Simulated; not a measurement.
# Pr2Ge2S4O2, PBE: a self-consistent calculation at fixed positions

Program: an electronic-structure code (development build), plane waves with its own PAW datasets. The cell is a known structure type with other elements put in, then strained and with its atoms displaced. It was generated, and needn't be a real material.

## Input

Lengths are in Å, energies in eV and positions fractional. Keys for the starting density, mixing and convergence are left out.

```yaml
crystal:
  lattice:
    - [3.882678, -0.002411, 0.001323]
    - [-0.002415, 3.892262, -0.00154]
    - [0.004209, -0.004891, 12.370998]
  atoms:
    - { symbol: Pr, position: [0.259394, 0.295567, 0.099246] }
    - { symbol: Pr, position: [0.751187, 0.759971, 0.91604] }
    - { symbol: Ge, position: [0.225599, 0.212437, 0.5979] }
    - { symbol: Ge, position: [0.692059, 0.759985, 0.392176] }
    - { symbol: S, position: [0.253767, 0.201353, 0.420224] }
    - { symbol: S, position: [0.734434, 0.743849, 0.581335] }
    - { symbol: S, position: [0.225332, 0.237325, 0.798643] }
    - { symbol: S, position: [0.749028, 0.76151, 0.193838] }
    - { symbol: O, position: [0.7359, 0.22831, 0.003089] }
    - { symbol: O, position: [0.247439, 0.739157, 0.001879] }
kpoints:
  mp_grid: { grid: [5, 5, 2], shift: [0.5, 0.0, 0.5] }
magnetization:
  spin_polarized: false
scf:
  occupations: { method: fermi_dirac }
  lower_state_search: "off"
hamiltonian:
  pseudopotentials: { kind: paw }
  xc: pbe
basis:
  ecutwfc: 420
```

## Result

- Free energy: -27211.4147 eV per cell, -2721.1415 eV per atom (its zero depends on the PAW datasets)
- Energy extrapolated to zero smearing: -27211.0668 eV per cell
- Valence electrons: 90
- k-points at the start of the run: 25
- Spin: not polarised

Electrons near each atom are the smooth valence density's integral over a sphere (radii in Å: Pr 1.40, Ge 1.40, S 1.32, O 0.95). The spheres may overlap, only waves up to 11 Å⁻¹ are summed, and the values aren't ionic charges.

| Atom | Electrons |
|---|---|
| Pr 1 | 10.61 |
| Pr 2 | 10.65 |
| Ge 3 | 12.84 |
| Ge 4 | 12.80 |
| S 5 | 5.41 |
| S 6 | 5.29 |
| S 7 | 5.26 |
| S 8 | 5.36 |
| O 9 | 5.78 |
| O 10 | 5.79 |

Long-wave Fourier components of the smooth valence density, as its integral over the cell times exp(-iG·r), in electrons:

| h k l | d, Å | Re | Im |
|---|---|---|---|
| 0 0 1 | 12.371 | 4.34 | -1.68 |
| 0 0 2 | 6.186 | 23.8 | -1.16 |
| 0 0 3 | 4.124 | 8.90 | 0.10 |
| 0 1 0 | 3.892 | 3.40 | 0.81 |
| 1 0 0 | 3.883 | -2.84 | -0.51 |
| 0 1 -1 | 3.714 | -12.5 | -1.07 |
| 0 1 1 | 3.712 | 4.26 | 2.73 |
| 1 0 1 | 3.705 | 9.35 | 5.40 |
| 1 0 -1 | 3.704 | -6.38 | -2.62 |
| 0 1 -2 | 3.296 | 22.5 | -1.01 |
| 0 1 2 | 3.293 | -20.6 | 1.60 |
| 1 0 2 | 3.289 | -22.3 | -4.16 |
| 1 0 -2 | 3.288 | 19.8 | 3.89 |
| 0 0 4 | 3.093 | -15.9 | -0.95 |

This state isn't known to be the ground state.
